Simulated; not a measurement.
# Al2La2S2, revPBE0: a self-consistent calculation at fixed positions

Program: an electronic-structure code (development build), plane waves with its own PAW datasets. The cell is a known structure type with other elements put in, at an estimated volume. It was generated, and needn't be a real material.

## Input

Lengths are in Å, energies in eV and positions fractional. Keys for the starting density, mixing and convergence are left out.

```yaml
crystal:
  lattice:
    - [0.0, 3.936268, 0.0]
    - [3.936268, 0.0, 0.0]
    - [1.968134, 1.968134, -8.559243]
  atoms:
    - { symbol: Al, position: [0.5, 0.0, 0.0] }
    - { symbol: Al, position: [0.0, 0.5, 0.0] }
    - { symbol: La, position: [0.1394, 0.1394, 0.7212] }
    - { symbol: La, position: [0.8606, 0.8606, 0.2788] }
    - { symbol: S, position: [0.3113, 0.3113, 0.3774] }
    - { symbol: S, position: [0.6887, 0.6887, 0.6226] }
kpoints:
  mp_grid: { grid: [3, 3, 1], shift: [0, 0, 0] }
magnetization:
  spin_polarized: false
scf:
  occupations: { method: fermi_dirac }
hamiltonian:
  pseudopotentials: { kind: paw }
  xc: revpbe0
basis:
  ecutwfc: 420
```

## Result

The hybrid ran on the mesh above. Its free energy and density were then corrected to a 5×5×2 mesh, by adding the change that a revPBE run showed between the two meshes.

- Free energy: -15411.8091 eV per cell, -2568.6348 eV per atom (its zero depends on the PAW datasets)
- Valence electrons: 40
- k-points at the start of the run: 4
- Spin: not polarised

Electrons near each atom are the smooth valence density's integral over a sphere (radii in Å: Al 1.40, La 1.40, S 1.32). The spheres may overlap, only waves up to 11 Å⁻¹ are summed, and the values aren't ionic charges.

| Atom | Electrons |
|---|---|
| Al 1 | 2.09 |
| Al 2 | 2.09 |
| La 3 | 8.25 |
| La 4 | 8.25 |
| S 5 | 5.43 |
| S 6 | 5.43 |

Long-wave Fourier components of the smooth valence density, as its integral over the cell times exp(-iG·r), in electrons:

| h k l | d, Å | Re | Im |
|---|---|---|---|
| 0 0 1 | 8.559 | -6.35 | 0.00 |
| 0 0 2 | 4.280 | -8.93 | 0.00 |
| 0 1 0 | 3.836 | 4.43 | 0.00 |
| 0 1 1 | 3.836 | 4.43 | 0.00 |
| 1 0 0 | 3.836 | 4.43 | 0.00 |
| 1 0 1 | 3.836 | 4.43 | 0.00 |
| 0 1 2 | 3.240 | -2.21 | 0.00 |
| 0 1 -1 | 3.240 | -2.20 | 0.00 |
| 1 0 2 | 3.240 | -2.21 | 0.00 |
| 1 0 -1 | 3.240 | -2.20 | 0.00 |
| 0 0 3 | 2.853 | 7.83 | 0.00 |
| 1 1 1 | 2.783 | 11.1 | 0.00 |
| 1 -1 0 | 2.783 | 11.1 | 0.00 |
| 1 1 0 | 2.647 | -4.46 | 0.00 |

This state isn't known to be the ground state.
